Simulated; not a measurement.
# V2F4, PBE: a self-consistent calculation at fixed positions

Program: an electronic-structure code (development build), plane waves with its own PAW datasets. The cell is a known structure type with other elements put in, at an estimated volume. It was generated, and needn't be a real material.

## Input

Lengths are in Å, energies in eV and positions fractional. Keys for the starting density, mixing and convergence are left out.

```yaml
crystal:
  lattice:
    - [4.99521523, 0.0, 0.0]
    - [0.0, 4.99521523, 0.0]
    - [0.0, 0.0, 3.28361311]
  atoms:
    - { symbol: V, position: [0.0, 0.0, 0.0], spin: 3.0 }
    - { symbol: V, position: [0.5, 0.5, 0.5], spin: 3.0 }
    - { symbol: F, position: [0.304, 0.304, 0.0] }
    - { symbol: F, position: [0.696, 0.696, 0.0] }
    - { symbol: F, position: [0.804, 0.196, 0.5] }
    - { symbol: F, position: [0.196, 0.804, 0.5] }
kpoints:
  mp_grid: { grid: [4, 4, 6], shift: [0.5, 0.5, 0.0] }
magnetization:
  spin_polarized: true
scf:
  occupations: { method: fermi_dirac, width: 0.0339 }
hamiltonian:
  pseudopotentials: { kind: paw }
  xc: pbe
basis:
  ecutwfc: 420
```

## Result

- Free energy: -9061.7669 eV per cell, -1510.2945 eV per atom (its zero depends on the PAW datasets)
- Energy extrapolated to zero smearing: -9061.7669 eV per cell
- Valence electrons: 54
- k-points at the start of the run: 12
- Spin: collinear
- Total spin moment of the cell: about 6.0 μB

Electrons near each atom are the smooth valence density's integral over a sphere (radii in Å: V 1.40, F 0.96). The spheres may overlap, only waves up to 11 Å⁻¹ are summed, and the values aren't ionic charges. The spin moments are the program's own, from other spheres that don't overlap.

| Atom | Electrons | Spin moment, μB |
|---|---|---|
| V 1 | 11.99 | 2.31 |
| V 2 | 11.99 | 2.31 |
| F 3 | 6.72 | 0.02 |
| F 4 | 6.72 | 0.02 |
| F 5 | 6.72 | 0.02 |
| F 6 | 6.72 | 0.02 |

Long-wave Fourier components of the smooth valence density, as its integral over the cell times exp(-iG·r), in electrons:

| h k l | d, Å | Re | Im |
|---|---|---|---|
| 1 1 0 | 3.532 | 21.0 | 0.00 |
| 1 -1 0 | 3.532 | 21.0 | 0.00 |
| 0 1 1 | 2.744 | 8.81 | 0.00 |
| 0 1 -1 | 2.744 | 8.81 | 0.00 |
| 1 0 1 | 2.744 | 8.81 | 0.00 |
| 1 0 -1 | 2.744 | 8.81 | 0.00 |
| 0 2 0 | 2.498 | -0.52 | 0.00 |
| 2 0 0 | 2.498 | -0.52 | 0.00 |
| 1 1 1 | 2.405 | -16.9 | 0.00 |
| 1 1 -1 | 2.405 | -16.9 | 0.00 |
| 1 -1 1 | 2.405 | 16.9 | 0.00 |
| 1 -1 -1 | 2.405 | 16.9 | 0.00 |
| 1 2 0 | 2.234 | 10.5 | 0.00 |
| 1 -2 0 | 2.234 | -10.5 | 0.00 |

This state isn't known to be the ground state.
